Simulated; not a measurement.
# Ga2La4, r2SCAN with spin-orbit coupling: a self-consistent calculation at fixed positions

Program: an electronic-structure code (development build), plane waves with its own PAW datasets. The cell is a known structure type with other elements put in, at an estimated volume. It was generated, and needn't be a real material.

## Input

Lengths are in Å, energies in eV and positions fractional. Keys for the starting density, mixing and convergence are left out.

```yaml
crystal:
  lattice:
    - [0.0, 0.0, 6.392795]
    - [3.943615, -3.943615, 3.196397]
    - [3.943615, 3.943615, -3.196397]
  atoms:
    - { symbol: Ga, position: [0.25, 0.0, 0.0] }
    - { symbol: Ga, position: [0.75, 0.0, 0.0] }
    - { symbol: La, position: [0.6543, 0.5, 0.8086] }
    - { symbol: La, position: [0.1543, 0.1914, 0.5] }
    - { symbol: La, position: [0.3457, 0.5, 0.1914] }
    - { symbol: La, position: [0.8457, 0.8086, 0.5] }
kpoints:
  mp_grid: { grid: [4, 3, 3], shift: [0.5, 0.5, 0.5] }
magnetization:
  noncollinear: true
  spin_orbit: true
scf:
  occupations: { method: fermi_dirac }
hamiltonian:
  pseudopotentials: { kind: paw_fr }
  xc: r2scan
basis:
  ecutwfc: 500
```

## Result

- Free energy: -32580.3211 eV per cell, -5430.0535 eV per atom (its zero depends on the PAW datasets)
- Energy extrapolated to zero smearing: -32580.1226 eV per cell
- Valence electrons: 70
- k-points at the start of the run: 12
- Spin: spinor wavefunctions, with every site's spin moment under 0.01 μB

Electrons near each atom are the smooth valence density's integral over a sphere (radii in Å: Ga 1.40, La 1.40). The spheres may overlap, only waves up to 11 Å⁻¹ are summed, and the values aren't ionic charges.

| Atom | Electrons |
|---|---|
| Ga 1 | 11.90 |
| Ga 2 | 11.90 |
| La 3 | 8.15 |
| La 4 | 8.15 |
| La 5 | 8.15 |
| La 6 | 8.15 |

Long-wave Fourier components of the smooth valence density, as its integral over the cell times exp(-iG·r), in electrons:

| h k l | d, Å | Re | Im |
|---|---|---|---|
| 0 0 1 | 5.577 | 13.1 | 0.00 |
| 0 1 0 | 5.577 | 13.1 | 0.00 |
| 0 1 1 | 3.944 | 12.5 | 0.00 |
| 0 1 -1 | 3.944 | 12.5 | 0.00 |
| 2 1 -1 | 3.196 | -1.56 | 0.00 |
| 1 0 1 | 3.088 | -12.7 | 0.00 |
| 1 0 -2 | 3.088 | 12.7 | 0.00 |
| 1 1 1 | 3.088 | 12.7 | 0.00 |
| 1 -1 0 | 3.088 | 12.7 | 0.00 |
| 1 -1 -1 | 3.088 | -12.7 | 0.00 |
| 1 1 -2 | 3.088 | -12.7 | 0.00 |
| 1 2 0 | 3.088 | -12.7 | 0.00 |
| 1 2 -1 | 3.088 | 12.7 | 0.00 |
| 0 0 2 | 2.789 | 19.1 | 0.00 |

This state isn't known to be the ground state.
